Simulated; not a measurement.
# Se2Si2Zr2, a composed functional: a self-consistent calculation at fixed positions

Program: an electronic-structure code (development build), plane waves with its own PAW datasets. The cell is disordered. It was generated, and needn't be a real material.

## Input

Lengths are in Å, energies in eV and positions fractional. Keys for the starting density, mixing and convergence are left out.

```yaml
crystal:
  lattice:
    - [5.482969, -0.430723, -0.180894]
    - [-0.00068, 4.249383, 0.74431]
    - [0.227613, 0.391506, 4.929716]
  atoms:
    - { symbol: Se, position: [0.539585, 0.375517, 0.654866] }
    - { symbol: Se, position: [0.285238, 0.120933, 0.345358] }
    - { symbol: Si, position: [0.025608, 0.86617, 0.742165] }
    - { symbol: Si, position: [0.670482, 0.944657, 0.48553] }
    - { symbol: Zr, position: [0.944061, 0.554117, 0.292378] }
    - { symbol: Zr, position: [0.459268, 0.760065, 0.00988] }
kpoints:
  mp_grid: { grid: [4, 4, 4], shift: [0.0, 0.5, 0.0] }
magnetization:
  spin_polarized: false
scf:
  occupations: { method: fermi_dirac }
  lower_state_search: "off"
hamiltonian:
  pseudopotentials: { kind: paw }
  xc: { exchange: rpbe, correlation: vwn5 }
basis:
  ecutwfc: 420
```

## Result

- Free energy: -20802.6084 eV per cell, -3467.1014 eV per atom (its zero depends on the PAW datasets)
- Energy extrapolated to zero smearing: -20802.5235 eV per cell
- Valence electrons: 64
- k-points at the start of the run: 32
- Spin: not polarised

Electrons near each atom are the smooth valence density's integral over a sphere (radii in Å: Se 1.40, Si 1.40, Zr 1.40). The spheres may overlap, only waves up to 11 Å⁻¹ are summed, and the values aren't ionic charges.

| Atom | Electrons |
|---|---|
| Se 1 | 15.46 |
| Se 2 | 15.49 |
| Si 3 | 3.53 |
| Si 4 | 3.94 |
| Zr 5 | 10.17 |
| Zr 6 | 10.18 |

Long-wave Fourier components of the smooth valence density, as the integral over the cell of the density times exp(-iG·r), in electrons:

| h k l | d, Å | Re | Im |
|---|---|---|---|
| 1 0 0 | 5.482 | -15.5 | -7.30 |
| 0 0 1 | 4.792 | -11.3 | -6.72 |
| 0 1 0 | 4.161 | -3.48 | -4.77 |
| 1 0 1 | 3.660 | -9.50 | -11.0 |
| 0 1 1 | 3.625 | 2.26 | 8.56 |
| 1 0 -1 | 3.558 | 9.60 | 12.8 |
| 1 -1 0 | 3.463 | 5.32 | -18.0 |
| 1 1 0 | 3.183 | -4.80 | -5.12 |
| 1 -1 -1 | 3.102 | -4.66 | 11.1 |
| 1 1 1 | 2.950 | -7.28 | 15.4 |
| 0 1 -1 | 2.812 | -0.85 | 19.8 |
| 2 0 0 | 2.741 | 8.61 | 4.52 |
| 1 -1 1 | 2.583 | -8.33 | 18.4 |
| 1 1 -1 | 2.428 | 11.1 | -22.2 |

This state isn't known to be the ground state.
